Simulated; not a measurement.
# MgO3B, PBE: a self-consistent calculation at fixed positions

Program: an electronic-structure code (development build), plane waves with its own PAW datasets. The system is an isolated atom, molecule or cluster in a periodic box.

## Input

Lengths are in Å, energies in eV and positions fractional. Keys for the starting density, mixing and convergence are left out.

```yaml
crystal:
  lattice:
    - [16.813799, 0.0, 0.0]
    - [0.0, 16.813799, 0.0]
    - [0.0, 0.0, 16.813799]
  atoms:
    - { symbol: Mg, position: [0.5, 0.5, 0.5] }
    - { symbol: O, position: [0.405410006, 0.515328153, 0.574760032] }
    - { symbol: B, position: [0.366586751, 0.57702611, 0.553601532] }
    - { symbol: O, position: [0.400607129, 0.641496979, 0.574760032] }
    - { symbol: O, position: [0.293743117, 0.574253154, 0.574760032] }
kpoints:
  mp_grid: { grid: [1, 1, 1], shift: [0.0, 0.0, 0.0] }
magnetization:
  spin_polarized: false
scf:
  occupations: { method: fermi_dirac, width: 0.0191 }
  lower_state_search: "off"
hamiltonian:
  pseudopotentials: { kind: paw }
  xc: pbe
basis:
  ecutwfc: 420
```

## Result

- Free energy: -3775.7798 eV per cell, -755.1560 eV per atom (its zero depends on the PAW datasets)
- Energy extrapolated to zero smearing: -3775.7594 eV per cell
- Valence electrons: 31
- k-points at the start of the run: 1
- Spin: not polarised

Electrons near each atom are the smooth valence density's integral over a sphere (radii in Å: Mg 1.40, O 0.95, B 1.15). The spheres may overlap, only waves up to 11 Å⁻¹ are summed, and the values aren't ionic charges.

| Atom | Electrons |
|---|---|
| Mg 1 | 8.73 |
| O 2 | 5.81 |
| B 3 | 6.78 |
| O 4 | 5.70 |
| O 5 | 5.68 |

Long-wave Fourier components of the smooth valence density, as its integral over the cell times exp(-iG·r), in electrons:

| h k l | d, Å | Re | Im |
|---|---|---|---|
| 0 0 1 | 16.814 | -28.4 | 9.35 |
| 0 1 0 | 16.814 | -27.2 | 9.48 |
| 1 0 0 | 16.814 | -22.9 | -15.1 |
| 0 1 1 | 11.889 | 21.0 | -16.2 |
| 0 1 -1 | 11.889 | 29.2 | -0.62 |
| 1 0 1 | 11.889 | 27.8 | 7.44 |
| 1 0 -1 | 11.889 | 14.7 | 19.3 |
| 1 1 0 | 11.889 | 27.0 | 6.72 |
| 1 -1 0 | 11.889 | 13.7 | 18.6 |
| 1 1 1 | 9.707 | -27.8 | 1.75 |
| 1 1 -1 | 9.707 | -21.9 | -13.7 |
| 1 -1 1 | 9.707 | -21.1 | -14.5 |
| 1 -1 -1 | 9.707 | -5.00 | -18.4 |
| 0 0 2 | 8.407 | 21.4 | -16.1 |

This state isn't known to be the ground state.
